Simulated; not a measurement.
# Zr4Cu2S8, r2SCAN: a self-consistent calculation at fixed positions

Program: an electronic-structure code (development build), plane waves with its own PAW datasets. The cell is strained, with displaced atoms. It was generated, and needn't be a real material.

## Input

Lengths are in Å, energies in eV and positions fractional. Keys for the starting density, mixing and convergence are left out.

```yaml
crystal:
  lattice:
    - [-0.058481, 5.351514, 5.377145]
    - [5.191702, 0.040461, 5.278203]
    - [5.167507, 5.228377, 0.064656]
  atoms:
    - { symbol: Zr, position: [0.625161, 0.574631, 0.647875] }
    - { symbol: Zr, position: [0.118599, 0.628791, 0.603191] }
    - { symbol: Zr, position: [0.62973, 0.618442, 0.11968] }
    - { symbol: Zr, position: [0.629101, 0.120327, 0.659543] }
    - { symbol: Cu, position: [0.980108, 0.013087, 0.01349] }
    - { symbol: Cu, position: [0.229082, 0.212125, 0.25387] }
    - { symbol: S, position: [0.353814, 0.400706, 0.338087] }
    - { symbol: S, position: [0.401473, 0.872367, 0.855744] }
    - { symbol: S, position: [0.384759, 0.382868, 0.861587] }
    - { symbol: S, position: [0.838669, 0.385725, 0.87928] }
    - { symbol: S, position: [0.841153, 0.37428, 0.419686] }
    - { symbol: S, position: [0.875021, 0.892424, 0.852531] }
    - { symbol: S, position: [0.389027, 0.916234, 0.351394] }
    - { symbol: S, position: [0.856056, 0.851033, 0.410299] }
kpoints:
  mp_grid: { grid: [3, 3, 3], shift: [0.5, 0.0, 0.5] }
magnetization:
  spin_polarized: false
scf:
  occupations: { method: cold, width: 0.0304 }
  lower_state_search: "off"
hamiltonian:
  pseudopotentials: { kind: paw }
  xc: r2scan
basis:
  ecutwfc: 500
```

## Result

- Free energy: -37306.3712 eV per cell, -2664.7408 eV per atom (its zero depends on the PAW datasets)
- Energy extrapolated to zero smearing: -37306.3706 eV per cell
- Valence electrons: 134
- k-points at the start of the run: 14
- Spin: not polarised

Electrons near each atom are the smooth valence density's integral over a sphere (radii in Å: Zr 1.40, Cu 1.40, S 1.32). The spheres may overlap, only waves up to 11 Å⁻¹ are summed, and the values aren't ionic charges.

| Atom | Electrons |
|---|---|
| Zr 1 | 10.39 |
| Zr 2 | 9.87 |
| Zr 3 | 9.91 |
| Zr 4 | 10.18 |
| Cu 5 | 18.47 |
| Cu 6 | 19.09 |
| S 7 | 5.36 |
| S 8 | 5.45 |
| S 9 | 5.65 |
| S 10 | 5.63 |
| S 11 | 5.69 |
| S 12 | 5.55 |
| S 13 | 5.85 |
| S 14 | 5.50 |

Long-wave Fourier components of the smooth valence density, as its integral over the cell times exp(-iG·r), in electrons:

| h k l | d, Å | Re | Im |
|---|---|---|---|
| 1 0 0 | 6.178 | 3.87 | 1.64 |
| 1 1 1 | 6.087 | -0.96 | 5.70 |
| 0 1 0 | 6.027 | 6.07 | -7.06 |
| 0 0 1 | 5.989 | 4.17 | -2.19 |
| 1 1 0 | 5.293 | 3.34 | -4.79 |
| 1 0 1 | 5.267 | -9.60 | -1.38 |
| 0 1 1 | 5.208 | 2.86 | -6.64 |
| 2 1 1 | 3.793 | 29.8 | 3.63 |
| 1 -1 0 | 3.733 | 31.0 | -1.85 |
| 1 0 -1 | 3.724 | 31.5 | 7.20 |
| 1 2 1 | 3.701 | 29.8 | 7.85 |
| 0 1 -1 | 3.677 | 30.3 | 3.56 |
| 1 1 2 | 3.675 | 29.7 | -1.20 |
| 2 1 0 | 3.223 | 17.1 | 28.5 |

This state isn't known to be the ground state.
